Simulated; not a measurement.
# V5Sb2, PBE: a self-consistent calculation at fixed positions

Program: an electronic-structure code (development build), plane waves with its own PAW datasets. The cell is a crystal's, with a point defect. It was generated, and needn't be a real material.

## Input

Lengths are in Å, energies in eV and positions fractional. Keys for the starting density, mixing and convergence are left out.

```yaml
crystal:
  lattice:
    - [4.821558, -0.008471, 0.014527]
    - [-0.008471, 4.914596, -0.010186]
    - [0.014527, -0.010186, 4.883968]
  atoms:
    - { symbol: V, position: [0.253747, 0.020913, 0.541747] }
    - { symbol: V, position: [0.510468, 0.778731, 0.966344] }
    - { symbol: V, position: [0.755367, 0.998524, 0.557812] }
    - { symbol: V, position: [0.521294, 0.258416, 0.032326] }
    - { symbol: V, position: [0.026788, 0.513535, 0.26003] }
    - { symbol: Sb, position: [0.956083, 0.972825, 0.03584] }
    - { symbol: Sb, position: [0.477183, 0.52114, 0.498284] }
kpoints:
  mp_grid: { grid: [4, 4, 4], shift: [0.5, 0.5, 0.5] }
magnetization:
  spin_polarized: false
scf:
  occupations: { method: fermi_dirac }
  lower_state_search: "off"
hamiltonian:
  pseudopotentials: { kind: paw }
  xc: pbe
basis:
  ecutwfc: 420
```

## Result

- Free energy: -27528.6336 eV per cell, -3932.6619 eV per atom (its zero depends on the PAW datasets)
- Energy extrapolated to zero smearing: -27528.5016 eV per cell
- Valence electrons: 95
- k-points at the start of the run: 32
- Spin: not polarised

Electrons near each atom are the smooth valence density's integral over a sphere (radii in Å: V 1.40, Sb 1.40). The spheres may overlap, only waves up to 11 Å⁻¹ are summed, and the values aren't ionic charges.

| Atom | Electrons |
|---|---|
| V 1 | 12.44 |
| V 2 | 12.67 |
| V 3 | 12.56 |
| V 4 | 12.44 |
| V 5 | 12.23 |
| Sb 6 | 13.67 |
| Sb 7 | 13.55 |

Long-wave Fourier components of the smooth valence density, as its integral over the cell times exp(-iG·r), in electrons:

| h k l | d, Å | Re | Im |
|---|---|---|---|
| 0 1 0 | 4.915 | 12.1 | 3.11 |
| 0 0 1 | 4.884 | -0.35 | -6.80 |
| 1 0 0 | 4.822 | -11.0 | 1.90 |
| 0 1 -1 | 3.471 | 5.99 | -12.0 |
| 0 1 1 | 3.457 | 1.26 | 14.4 |
| 1 -1 0 | 3.448 | 9.72 | 4.58 |
| 1 0 1 | 3.441 | -1.30 | -4.77 |
| 1 1 0 | 3.436 | 8.07 | 6.95 |
| 1 0 -1 | 3.421 | 2.19 | 17.3 |
| 1 -1 1 | 2.826 | -5.37 | 4.87 |
| 1 1 1 | 2.812 | 5.25 | 8.40 |
| 1 1 -1 | 2.808 | -5.27 | -1.19 |
| 1 -1 -1 | 2.807 | 1.07 | -7.41 |
| 0 2 0 | 2.457 | 21.4 | 0.90 |

This state isn't known to be the ground state.
